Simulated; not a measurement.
# SmPd2Ga2, PBE: a self-consistent calculation at fixed positions

Program: an electronic-structure code (development build), plane waves with its own PAW datasets. The cell is a slab in vacuum. It was generated, and needn't be a real material.

## Input

Lengths are in Å, energies in eV and positions fractional. Keys for the starting density, mixing and convergence are left out.

```yaml
crystal:
  lattice:
    - [4.320215, 0.0, 0.0]
    - [-0.090949, -4.287708, 0.0]
    - [0.0, 0.0, 14.737475]
  atoms:
    - { symbol: Sm, position: [0.517455, 0.395354, 0.313448] }
    - { symbol: Pd, position: [0.434802, 0.913172, 0.131733] }
    - { symbol: Pd, position: [0.987537, 0.411314, 0.118567] }
    - { symbol: Ga, position: [0.420491, 0.475581, 0.044226] }
    - { symbol: Ga, position: [0.925223, 0.8856, 0.231503] }
kpoints:
  mp_grid: { grid: [4, 4, 1], shift: [0.5, 0.5, 0.0] }
magnetization:
  spin_polarized: false
scf:
  occupations: { method: fermi_dirac }
  lower_state_search: "off"
hamiltonian:
  pseudopotentials: { kind: paw }
  xc: pbe
basis:
  ecutwfc: 420
```

## Result

- Free energy: -29751.9764 eV per cell, -5950.3953 eV per atom (its zero depends on the PAW datasets)
- Energy extrapolated to zero smearing: -29751.5024 eV per cell
- Valence electrons: 78
- k-points at the start of the run: 8
- Spin: not polarised

Electrons near each atom are the smooth valence density's integral over a sphere (radii in Å: Sm 1.40, Pd 1.40, Ga 1.40). The spheres may overlap, only waves up to 11 Å⁻¹ are summed, and the values aren't ionic charges.

| Atom | Electrons |
|---|---|
| Sm 1 | 13.63 |
| Pd 2 | 17.35 |
| Pd 3 | 17.36 |
| Ga 4 | 12.35 |
| Ga 5 | 12.05 |

Long-wave Fourier components of the smooth valence density, as its integral over the cell times exp(-iG·r), in electrons:

| h k l | d, Å | Re | Im |
|---|---|---|---|
| 0 0 1 | 14.738 | 32.8 | -55.4 |
| 0 0 2 | 7.369 | -11.5 | -32.3 |
| 0 0 3 | 4.912 | -6.25 | -14.3 |
| 1 0 0 | 4.319 | -9.74 | -3.57 |
| 0 1 0 | 4.288 | -11.2 | -1.52 |
| 1 0 1 | 4.145 | -0.83 | -4.47 |
| 1 0 -1 | 4.145 | -3.04 | -11.1 |
| 0 1 1 | 4.117 | -5.71 | 3.54 |
| 0 1 -1 | 4.117 | -6.94 | -0.94 |
| 1 0 2 | 3.726 | -13.5 | -14.5 |
| 1 0 -2 | 3.726 | -0.10 | -3.11 |
| 0 1 2 | 3.706 | -6.82 | -6.76 |
| 0 1 -2 | 3.706 | -16.9 | -2.18 |
| 0 0 4 | 3.684 | -13.1 | -14.9 |

This state isn't known to be the ground state.
